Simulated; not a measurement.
# B7P8, r2SCAN: a self-consistent calculation at fixed positions

Program: an electronic-structure code (development build), plane waves with its own PAW datasets. The cell is a crystal's, with a point defect. It was generated, and needn't be a real material.

## Input

Lengths are in Å, energies in eV and positions fractional. Keys for the starting density, mixing and convergence are left out.

```yaml
crystal:
  lattice:
    - [0.0, 4.5562706, 4.5562706]
    - [4.5562706, 0.0, 4.5562706]
    - [4.5562706, 4.5562706, 0.0]
  atoms:
    - { symbol: B, position: [0.0, 0.0, 0.5] }
    - { symbol: B, position: [0.0, 0.5, 0.0] }
    - { symbol: B, position: [0.0, 0.5, 0.5] }
    - { symbol: B, position: [0.5, 0.0, 0.0] }
    - { symbol: B, position: [0.5, 0.0, 0.5] }
    - { symbol: B, position: [0.5, 0.5, 0.0] }
    - { symbol: B, position: [0.5, 0.5, 0.5] }
    - { symbol: P, position: [0.125, 0.125, 0.125], spin: 0.5 }
    - { symbol: P, position: [0.125, 0.125, 0.625], spin: 0.5 }
    - { symbol: P, position: [0.125, 0.625, 0.125], spin: 0.5 }
    - { symbol: P, position: [0.125, 0.625, 0.625] }
    - { symbol: P, position: [0.625, 0.125, 0.125], spin: 0.5 }
    - { symbol: P, position: [0.625, 0.125, 0.625] }
    - { symbol: P, position: [0.625, 0.625, 0.125] }
    - { symbol: P, position: [0.625, 0.625, 0.625] }
kpoints:
  mp_grid: { grid: [4, 4, 4], shift: [0.0, 0.0, 0.0] }
magnetization:
  spin_polarized: true
scf:
  occupations: { method: fermi_dirac, width: 0.0802 }
hamiltonian:
  pseudopotentials: { kind: paw }
  xc: r2scan
basis:
  ecutwfc: 500
total_charge: -1
```

## Result

- Free energy: -7164.2447 eV per cell, -477.6163 eV per atom (its zero depends on the PAW datasets)
- Energy extrapolated to zero smearing: -7164.2159 eV per cell
- Valence electrons: 62
- k-points at the start of the run: 8
- Spin: collinear, with every site's spin moment under 0.01 μB

Electrons near each atom are the smooth valence density's integral over a sphere (radii in Å: B 1.15, P 1.39). The spheres may overlap, only waves up to 11 Å⁻¹ are summed, and the values aren't ionic charges.

| Atom | Electrons |
|---|---|
| B 1 | 3.28 |
| B 2 | 3.28 |
| B 3 | 3.28 |
| B 4 | 3.28 |
| B 5 | 3.28 |
| B 6 | 3.28 |
| B 7 | 3.30 |
| P 8 | 4.96 |
| P 9 | 4.96 |
| P 10 | 4.96 |
| P 11 | 5.22 |
| P 12 | 4.96 |
| P 13 | 5.22 |
| P 14 | 5.22 |
| P 15 | 5.22 |

Long-wave Fourier components of the smooth valence density, as its integral over the cell times exp(-iG·r), in electrons:

| h k l | d, Å | Re | Im |
|---|---|---|---|
| 0 0 1 | 5.261 | -2.16 | -0.09 |
| 0 1 0 | 5.261 | -2.16 | -0.09 |
| 1 0 0 | 5.261 | -2.16 | -0.09 |
| 1 1 1 | 5.261 | -2.16 | 0.09 |
| 0 1 1 | 4.556 | -2.09 | 0.00 |
| 1 0 1 | 4.556 | -2.09 | 0.00 |
| 1 1 0 | 4.556 | -2.09 | 0.00 |
| 0 1 -1 | 3.222 | -1.44 | 0.00 |
| 1 0 -1 | 3.222 | -1.44 | 0.00 |
| 1 1 2 | 3.222 | -1.44 | 0.00 |
| 1 2 1 | 3.222 | -1.44 | 0.00 |
| 1 -1 0 | 3.222 | -1.44 | 0.00 |
| 2 1 1 | 3.222 | -1.44 | 0.00 |
| 0 1 2 | 2.748 | -1.20 | 0.08 |

This state isn't known to be the ground state.
